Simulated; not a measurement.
# F8Cu2K4, PBE: a self-consistent calculation at fixed positions

Program: an electronic-structure code (development build), plane waves with its own PAW datasets. The cell matches entry 1535261 of the Crystallography Open Database, at 1.018 times its volume per atom.

## Input

Lengths are in Å, energies in eV and positions fractional. Keys for the starting density, mixing and convergence are left out.

```yaml
crystal:
  lattice:
    - [-5.938596, 0.0, 0.0]
    - [0.0, -5.938596, 0.0]
    - [2.969298, 0.0, 6.403984]
  atoms:
    - { symbol: F, position: [0.7676, 0.7676, 0.0] }
    - { symbol: F, position: [0.2324, 0.2324, 0.0] }
    - { symbol: F, position: [0.2676, 0.7324, 0.0] }
    - { symbol: F, position: [0.7324, 0.2676, 0.0] }
    - { symbol: Cu, position: [0.0, 0.0, 0.0] }
    - { symbol: Cu, position: [0.5, 0.5, 0.0] }
    - { symbol: F, position: [0.1523, 0.0, 0.3046] }
    - { symbol: F, position: [0.3477, 0.5, 0.6954] }
    - { symbol: F, position: [0.8477, 0.0, 0.6954] }
    - { symbol: F, position: [0.6523, 0.5, 0.3046] }
    - { symbol: K, position: [0.3568, 0.0, 0.7136] }
    - { symbol: K, position: [0.1432, 0.5, 0.2864] }
    - { symbol: K, position: [0.6432, 0.0, 0.2864] }
    - { symbol: K, position: [0.8568, 0.5, 0.7136] }
kpoints:
  mp_grid: { grid: [4, 3, 3], shift: [0.5, 0.0, 0.5] }
magnetization:
  spin_polarized: false
scf:
  occupations: { method: fermi_dirac }
  lower_state_search: "off"
hamiltonian:
  pseudopotentials: { kind: paw }
  xc: pbe
basis:
  ecutwfc: 420
```

## Result

- Free energy: -25877.8451 eV per cell, -1848.4175 eV per atom (its zero depends on the PAW datasets)
- Energy extrapolated to zero smearing: -25877.7307 eV per cell
- Valence electrons: 130
- k-points at the start of the run: 12
- Spin: not polarised

Electrons near each atom are the smooth valence density's integral over a sphere (radii in Å: F 0.96, Cu 1.40, K 1.40). The spheres may overlap, only waves up to 11 Å⁻¹ are summed, and the values aren't ionic charges.

| Atom | Electrons |
|---|---|
| F 1 | 6.69 |
| F 2 | 6.69 |
| F 3 | 6.69 |
| F 4 | 6.69 |
| Cu 5 | 18.87 |
| Cu 6 | 18.87 |
| F 7 | 6.68 |
| F 8 | 6.68 |
| F 9 | 6.68 |
| F 10 | 6.68 |
| K 11 | 7.82 |
| K 12 | 7.82 |
| K 13 | 7.82 |
| K 14 | 7.82 |

Long-wave Fourier components of the smooth valence density, as its integral over the cell times exp(-iG·r), in electrons:

| h k l | d, Å | Re | Im |
|---|---|---|---|
| 0 0 1 | 6.404 | 46.2 | 0.00 |
| 1 1 0 | 3.990 | 31.0 | 0.00 |
| 1 1 -1 | 3.990 | 31.0 | 0.00 |
| 1 -1 0 | 3.990 | 31.0 | 0.00 |
| 1 -1 -1 | 3.990 | 31.0 | 0.00 |
| 0 0 2 | 3.202 | 15.4 | 0.00 |
| 1 1 1 | 2.994 | 26.0 | 0.00 |
| 1 1 -2 | 2.994 | 26.0 | 0.00 |
| 1 -1 1 | 2.994 | 26.0 | 0.00 |
| 1 -1 -2 | 2.994 | 26.0 | 0.00 |
| 0 2 0 | 2.969 | 49.4 | 0.00 |
| 2 0 -1 | 2.969 | 49.4 | 0.00 |
| 0 2 1 | 2.694 | -3.96 | 0.00 |
| 0 2 -1 | 2.694 | -3.96 | 0.00 |

This state isn't known to be the ground state.
